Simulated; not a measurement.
# Ba2Sb4Br, LC-ωPBE: a self-consistent calculation at fixed positions

Program: an electronic-structure code (development build), plane waves with its own PAW datasets. The cell is a crystal's, with a point defect. It was generated, and needn't be a real material.

## Input

Lengths are in Å, energies in eV and positions fractional. Keys for the starting density, mixing and convergence are left out.

```yaml
crystal:
  lattice:
    - [5.184766, -0.024415, 0.032622]
    - [-0.020548, 4.523876, 0.091682]
    - [-1.833839, 0.203356, 9.539652]
  atoms:
    - { symbol: Ba, position: [0.405437, 0.181125, 0.285271] }
    - { symbol: Ba, position: [0.536824, 0.794623, 0.709359] }
    - { symbol: Sb, position: [0.841256, 0.293857, 0.990018] }
    - { symbol: Sb, position: [0.184533, 0.76059, 0.988807] }
    - { symbol: Sb, position: [0.016198, 0.309495, 0.584717] }
    - { symbol: Sb, position: [0.982812, 0.798375, 0.389911] }
    - { symbol: Br, position: [0.30935, 0.286507, 0.890602] }
kpoints:
  mp_grid: { grid: [2, 2, 1], shift: [0, 0, 0] }
magnetization:
  spin_polarized: false
scf:
  occupations: { method: fermi_dirac }
hamiltonian:
  pseudopotentials: { kind: paw }
  xc: lc_wpbe
total_charge: 2
basis:
  ecutwfc: 420
```

## Result

The hybrid ran on the mesh above. Its free energy and density were then corrected to a 4×4×2 mesh, by adding the change that a PBE run showed between the two meshes.

- Free energy: -40627.3991 eV per cell, -5803.9142 eV per atom (its zero depends on the PAW datasets)
- Valence electrons: 85
- k-points at the start of the run: 4
- Spin: not polarised

Electrons near each atom are the smooth valence density's integral over a sphere (radii in Å: Ba 1.40, Sb 1.40, Br 1.40). The spheres may overlap, only waves up to 11 Å⁻¹ are summed, and the values aren't ionic charges.

| Atom | Electrons |
|---|---|
| Ba 1 | 7.28 |
| Ba 2 | 7.27 |
| Sb 3 | 13.00 |
| Sb 4 | 13.09 |
| Sb 5 | 12.96 |
| Sb 6 | 13.00 |
| Br 7 | 6.30 |

Long-wave Fourier components of the smooth valence density, as its integral over the cell times exp(-iG·r), in electrons:

| h k l | d, Å | Re | Im |
|---|---|---|---|
| 0 0 1 | 9.545 | 5.84 | 3.99 |
| 1 0 0 | 5.098 | 22.2 | -7.59 |
| 1 0 -1 | 4.882 | -6.48 | -1.10 |
| 0 0 2 | 4.772 | 21.2 | 8.78 |
| 0 1 0 | 4.521 | -0.07 | -3.44 |
| 1 0 1 | 4.190 | -6.60 | -5.95 |
| 0 1 1 | 4.152 | 1.97 | -7.99 |
| 0 1 -1 | 4.023 | -7.81 | 3.46 |
| 1 0 -2 | 3.852 | 20.9 | -1.92 |
| 1 -1 0 | 3.385 | -12.8 | -1.62 |
| 1 1 0 | 3.380 | 4.73 | -2.64 |
| 1 -1 -1 | 3.354 | 1.75 | 0.45 |
| 0 1 2 | 3.351 | -16.3 | 2.17 |
| 1 1 -1 | 3.281 | 1.97 | 0.65 |

This state isn't known to be the ground state.
